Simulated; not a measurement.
# Mg3Tm3Ga3, PBE: a self-consistent calculation at fixed positions

Program: an electronic-structure code (development build), plane waves with its own PAW datasets. The cell is strained, with displaced atoms. It was generated, and needn't be a real material.

## Input

Lengths are in Å, energies in eV and positions fractional. Keys for the starting density, mixing and convergence are left out.

```yaml
crystal:
  lattice:
    - [3.539863, 6.40094, -0.278841]
    - [-3.632036, 6.454156, -0.139118]
    - [-0.085156, -0.147069, 4.446291]
  atoms:
    - { symbol: Mg, position: [0.240686, 0.758581, 0.488115] }
    - { symbol: Mg, position: [0.764858, 0.978375, 0.514649] }
    - { symbol: Mg, position: [0.990851, 0.231937, 0.491936] }
    - { symbol: Tm, position: [0.535431, 0.41912, 0.033809] }
    - { symbol: Tm, position: [0.424379, 0.009396, 0.011503] }
    - { symbol: Tm, position: [0.012167, 0.577539, 0.041301] }
    - { symbol: Ga, position: [0.674174, 0.63846, 0.495215] }
    - { symbol: Ga, position: [0.298984, 0.348608, 0.526611] }
    - { symbol: Ga, position: [0.002001, 0.982252, 0.002892] }
kpoints:
  mp_grid: { grid: [3, 3, 4], shift: [0.5, 0.5, 0.0] }
magnetization:
  spin_polarized: false
scf:
  occupations: { method: fermi_dirac }
  lower_state_search: "off"
hamiltonian:
  pseudopotentials: { kind: paw }
  xc: pbe
basis:
  ecutwfc: 420
```

## Result

- Free energy: -55857.7973 eV per cell, -6206.4219 eV per atom (its zero depends on the PAW datasets)
- Energy extrapolated to zero smearing: -55857.2039 eV per cell
- Valence electrons: 138
- k-points at the start of the run: 19
- Spin: not polarised

Electrons near each atom are the smooth valence density's integral over a sphere (radii in Å: Mg 1.40, Tm 1.40, Ga 1.40). The spheres may overlap, only waves up to 11 Å⁻¹ are summed, and the values aren't ionic charges.

| Atom | Electrons |
|---|---|
| Mg 1 | 9.07 |
| Mg 2 | 8.99 |
| Mg 3 | 8.98 |
| Tm 4 | 20.84 |
| Tm 5 | 20.83 |
| Tm 6 | 20.89 |
| Ga 7 | 12.03 |
| Ga 8 | 12.15 |
| Ga 9 | 12.09 |

Long-wave Fourier components of the smooth valence density, as its integral over the cell times exp(-iG·r), in electrons:

| h k l | d, Å | Re | Im |
|---|---|---|---|
| 1 1 0 | 6.417 | -6.28 | 8.44 |
| 0 1 0 | 6.302 | -8.04 | 0.40 |
| 1 0 0 | 6.214 | -4.72 | -6.90 |
| 0 0 1 | 4.437 | 19.9 | -9.19 |
| 1 1 -1 | 3.767 | -2.85 | 9.48 |
| 1 0 -1 | 3.729 | -6.95 | -4.87 |
| 1 2 0 | 3.700 | 1.30 | -15.2 |
| 2 1 0 | 3.647 | 3.80 | 13.1 |
| 0 1 1 | 3.631 | 2.91 | 4.59 |
| 0 1 -1 | 3.624 | -0.99 | -6.57 |
| 1 -1 0 | 3.584 | 5.94 | -13.4 |
| 1 1 1 | 3.542 | -2.41 | 8.55 |
| 1 0 1 | 3.503 | -5.86 | -6.04 |
| 2 2 0 | 3.208 | 24.8 | 2.58 |

This state isn't known to be the ground state.
